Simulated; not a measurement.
# NbRh3, r2SCAN: a self-consistent calculation at fixed positions

Program: an electronic-structure code (development build), plane waves with its own PAW datasets. The cell is a known structure type with other elements put in, at an estimated volume. It was generated, and needn't be a real material.

## Input

Lengths are in Å, energies in eV and positions fractional. Keys for the starting density, mixing and convergence are left out.

```yaml
crystal:
  lattice:
    - [3.809282, 0.0, 0.0]
    - [0.0, 3.809282, 0.0]
    - [0.0, 0.0, 3.809282]
  atoms:
    - { symbol: Nb, position: [0.0, 0.0, 0.0] }
    - { symbol: Rh, position: [0.0, 0.5, 0.5] }
    - { symbol: Rh, position: [0.5, 0.0, 0.5] }
    - { symbol: Rh, position: [0.5, 0.5, 0.0] }
kpoints:
  mp_grid: { grid: [5, 5, 5], shift: [0.0, 0.0, 0.0] }
magnetization:
  spin_polarized: false
scf:
  occupations: { method: fermi_dirac }
  lower_state_search: "off"
hamiltonian:
  pseudopotentials: { kind: paw }
  xc: r2scan
basis:
  ecutwfc: 500
```

## Result

- Free energy: -23811.6556 eV per cell, -5952.9139 eV per atom (its zero depends on the PAW datasets)
- Energy extrapolated to zero smearing: -23811.6144 eV per cell
- Valence electrons: 64
- k-points at the start of the run: 10
- Spin: not polarised

Electrons near each atom are the smooth valence density's integral over a sphere (radii in Å: Nb 1.40, Rh 1.40). The spheres may overlap, only waves up to 11 Å⁻¹ are summed, and the values aren't ionic charges.

| Atom | Electrons |
|---|---|
| Nb 1 | 11.57 |
| Rh 2 | 16.65 |
| Rh 3 | 16.65 |
| Rh 4 | 16.65 |

Long-wave Fourier components of the smooth valence density, as its integral over the cell times exp(-iG·r), in electrons:

| h k l | d, Å | Re | Im |
|---|---|---|---|
| 0 0 1 | 3.809 | -4.22 | 0.00 |
| 0 1 0 | 3.809 | -4.22 | 0.00 |
| 1 0 0 | 3.809 | -4.22 | 0.00 |
| 0 1 1 | 2.694 | -3.80 | 0.00 |
| 0 1 -1 | 2.694 | -3.80 | 0.00 |
| 1 0 1 | 2.694 | -3.80 | 0.00 |
| 1 0 -1 | 2.694 | -3.80 | 0.00 |
| 1 1 0 | 2.694 | -3.80 | 0.00 |
| 1 -1 0 | 2.694 | -3.80 | 0.00 |
| 1 1 1 | 2.199 | 27.2 | 0.00 |
| 1 1 -1 | 2.199 | 27.2 | 0.00 |
| 1 -1 1 | 2.199 | 27.2 | 0.00 |
| 1 -1 -1 | 2.199 | 27.2 | 0.00 |
| 0 0 2 | 1.905 | 21.7 | 0.00 |

This state isn't known to be the ground state.
